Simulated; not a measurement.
# B2Ni8La2, r2SCAN: a self-consistent calculation at fixed positions

Program: an electronic-structure code (development build), plane waves with its own PAW datasets. The cell matches entry 4331446 of the Crystallography Open Database, at 1.021 times its volume per atom.

## Input

Lengths are in Å, energies in eV and positions fractional. Keys for the starting density, mixing and convergence are left out.

```yaml
crystal:
  lattice:
    - [2.63419, 4.562536, 0.0]
    - [-2.63418, 4.562536, 0.0]
    - [0.0, 0.0, 7.084959]
  atoms:
    - { symbol: B, position: [0.33333, 0.33333, 0.5] }
    - { symbol: B, position: [0.66667, 0.66666, 0.5] }
    - { symbol: Ni, position: [0.5, 0.5, 0.256] }
    - { symbol: Ni, position: [0.5, 0.0, 0.256] }
    - { symbol: Ni, position: [0.0, 0.5, 0.256] }
    - { symbol: Ni, position: [0.0, 0.5, 0.744] }
    - { symbol: Ni, position: [0.5, 0.0, 0.744] }
    - { symbol: Ni, position: [0.5, 0.5, 0.744] }
    - { symbol: Ni, position: [0.33333, 0.33333, 0.0] }
    - { symbol: Ni, position: [0.66667, 0.66666, 0.0] }
    - { symbol: La, position: [0.0, 0.0, 0.5] }
    - { symbol: La, position: [0.0, 0.0, 0.0] }
kpoints:
  mp_grid: { grid: [4, 4, 3], shift: [0.0, 0.0, 0.5] }
magnetization:
  spin_polarized: false
scf:
  occupations: { method: methfessel_paxton, width: 0.1592 }
  lower_state_search: "off"
hamiltonian:
  pseudopotentials: { kind: paw }
  xc: r2scan
basis:
  ecutwfc: 500
```

## Result

- Free energy: -59606.6363 eV per cell, -4967.2197 eV per atom (its zero depends on the PAW datasets)
- Energy extrapolated to zero smearing: -59606.6394 eV per cell
- Valence electrons: 172
- k-points at the start of the run: 8
- Spin: not polarised

Electrons near each atom are the smooth valence density's integral over a sphere (radii in Å: B 1.15, Ni 1.38, La 1.40). The spheres may overlap, only waves up to 11 Å⁻¹ are summed, and the values aren't ionic charges.

| Atom | Electrons |
|---|---|
| B 1 | 2.56 |
| B 2 | 2.56 |
| Ni 3 | 17.80 |
| Ni 4 | 17.80 |
| Ni 5 | 17.80 |
| Ni 6 | 17.80 |
| Ni 7 | 17.80 |
| Ni 8 | 17.80 |
| Ni 9 | 17.94 |
| Ni 10 | 17.94 |
| La 11 | 8.30 |
| La 12 | 8.32 |

Long-wave Fourier components of the smooth valence density, as its integral over the cell times exp(-iG·r), in electrons:

| h k l | d, Å | Re | Im |
|---|---|---|---|
| 0 0 1 | 7.085 | 25.1 | 0.00 |
| 0 1 0 | 4.562 | -36.1 | 0.00 |
| 1 0 0 | 4.562 | -36.1 | 0.00 |
| 1 1 0 | 4.562 | -36.1 | 0.00 |
| 0 1 1 | 3.836 | -12.1 | 0.00 |
| 0 1 -1 | 3.836 | -12.1 | 0.00 |
| 1 0 1 | 3.836 | -12.1 | 0.00 |
| 1 0 -1 | 3.836 | -12.1 | 0.00 |
| 1 1 1 | 3.836 | -12.1 | 0.00 |
| 1 1 -1 | 3.836 | -12.1 | 0.00 |
| 0 0 2 | 3.542 | -44.6 | 0.00 |
| 0 1 2 | 2.798 | 19.0 | 0.00 |
| 0 1 -2 | 2.798 | 19.0 | 0.00 |
| 1 0 2 | 2.798 | 19.0 | 0.00 |

This state isn't known to be the ground state.
